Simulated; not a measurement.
# Pd3La, r2SCAN: a self-consistent calculation at fixed positions

Program: an electronic-structure code (development build), plane waves with its own PAW datasets. The cell is a known structure type with other elements put in, at an estimated volume. It was generated, and needn't be a real material.

## Input

Lengths are in Å, energies in eV and positions fractional. Keys for the starting density, mixing and convergence are left out.

```yaml
crystal:
  lattice:
    - [4.194872, 0.0, 0.0]
    - [0.0, 4.194872, 0.0]
    - [0.0, 0.0, 4.194872]
  atoms:
    - { symbol: Pd, position: [0.0, 0.5, 0.5] }
    - { symbol: Pd, position: [0.5, 0.0, 0.5] }
    - { symbol: Pd, position: [0.5, 0.5, 0.0] }
    - { symbol: La, position: [0.0, 0.0, 0.0] }
kpoints:
  mp_grid: { grid: [4, 4, 4], shift: [0.5, 0.5, 0.5] }
magnetization:
  spin_polarized: false
scf:
  occupations: { method: cold, width: 0.0658 }
  lower_state_search: "off"
hamiltonian:
  pseudopotentials: { kind: paw }
  xc: r2scan
basis:
  ecutwfc: 500
```

## Result

- Free energy: -27225.1115 eV per cell, -6806.2779 eV per atom (its zero depends on the PAW datasets)
- Energy extrapolated to zero smearing: -27225.1087 eV per cell
- Valence electrons: 65
- k-points at the start of the run: 4
- Spin: not polarised

Electrons near each atom are the smooth valence density's integral over a sphere (radii in Å: Pd 1.40, La 1.40). The spheres may overlap, only waves up to 11 Å⁻¹ are summed, and the values aren't ionic charges.

| Atom | Electrons |
|---|---|
| Pd 1 | 17.35 |
| Pd 2 | 17.35 |
| Pd 3 | 17.35 |
| La 4 | 8.39 |

Long-wave Fourier components of the smooth valence density, as its integral over the cell times exp(-iG·r), in electrons:

| h k l | d, Å | Re | Im |
|---|---|---|---|
| 0 0 1 | 4.195 | -8.07 | 0.00 |
| 0 1 0 | 4.195 | -8.07 | 0.00 |
| 1 0 0 | 4.195 | -8.07 | 0.00 |
| 0 1 1 | 2.966 | -7.65 | 0.00 |
| 0 1 -1 | 2.966 | -7.65 | 0.00 |
| 1 0 1 | 2.966 | -7.65 | 0.00 |
| 1 0 -1 | 2.966 | -7.65 | 0.00 |
| 1 1 0 | 2.966 | -7.65 | 0.00 |
| 1 -1 0 | 2.966 | -7.65 | 0.00 |
| 1 1 1 | 2.422 | 31.1 | 0.00 |
| 1 1 -1 | 2.422 | 31.1 | 0.00 |
| 1 -1 1 | 2.422 | 31.1 | 0.00 |
| 1 -1 -1 | 2.422 | 31.1 | 0.00 |
| 0 0 2 | 2.097 | 25.5 | 0.00 |

This state isn't known to be the ground state.
